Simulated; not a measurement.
# Cd3Dy, a composed functional: a self-consistent calculation at fixed positions

Program: an electronic-structure code (development build), plane waves with its own PAW datasets. The cell is a known structure type with other elements put in, at an estimated volume. It was generated, and needn't be a real material.

## Input

Lengths are in Å, energies in eV and positions fractional. Keys for the starting density, mixing and convergence are left out.

```yaml
crystal:
  lattice:
    - [0.0, 3.76428479, 3.76428479]
    - [3.76428479, 0.0, 3.76428479]
    - [3.76428479, 3.76428479, 0.0]
  atoms:
    - { symbol: Cd, position: [0.25, 0.25, 0.25] }
    - { symbol: Cd, position: [0.75, 0.75, 0.75] }
    - { symbol: Dy, position: [0.0, 0.0, 0.0] }
    - { symbol: Cd, position: [0.5, 0.5, 0.5] }
kpoints:
  mp_grid: { grid: [4, 4, 4], shift: [0.0, 0.0, 0.0] }
magnetization:
  spin_polarized: false
scf:
  occupations: { method: cold, width: 0.0246 }
  lower_state_search: "off"
hamiltonian:
  pseudopotentials: { kind: paw }
  xc: { exchange: rpbe, correlation: none }
basis:
  ecutwfc: 420
```

## Result

- Free energy: -35087.6442 eV per cell, -8771.9110 eV per atom (its zero depends on the PAW datasets)
- Energy extrapolated to zero smearing: -35087.6418 eV per cell
- Valence electrons: 80
- k-points at the start of the run: 8
- Spin: not polarised

Electrons near each atom are the smooth valence density's integral over a sphere (radii in Å: Cd 1.40, Dy 1.40). The spheres may overlap, only waves up to 11 Å⁻¹ are summed, and the values aren't ionic charges.

| Atom | Electrons |
|---|---|
| Cd 1 | 18.73 |
| Cd 2 | 18.73 |
| Dy 3 | 17.84 |
| Cd 4 | 18.64 |

Long-wave Fourier components of the smooth valence density, as the integral over the cell of the density times exp(-iG·r), in electrons:

| h k l | d, Å | Re | Im |
|---|---|---|---|
| 0 0 1 | 4.347 | -0.79 | 0.00 |
| 0 1 0 | 4.347 | -0.79 | 0.00 |
| 1 0 0 | 4.347 | -0.79 | 0.00 |
| 1 1 1 | 4.347 | -0.79 | 0.00 |
| 0 1 1 | 3.764 | -0.85 | 0.00 |
| 1 0 1 | 3.764 | -0.85 | 0.00 |
| 1 1 0 | 3.764 | -0.85 | 0.00 |
| 0 1 -1 | 2.662 | 48.4 | 0.00 |
| 1 0 -1 | 2.662 | 48.4 | 0.00 |
| 1 1 2 | 2.662 | 48.4 | 0.00 |
| 1 2 1 | 2.662 | 48.4 | 0.00 |
| 1 -1 0 | 2.662 | 48.4 | 0.00 |
| 2 1 1 | 2.662 | 48.4 | 0.00 |
| 0 1 2 | 2.270 | -0.53 | 0.00 |

A later search on this cell and these settings reached a state 24 meV per atom lower, so the state above isn't the ground state. Spin polarisation was switched off, and a magnetic state may lie much lower.
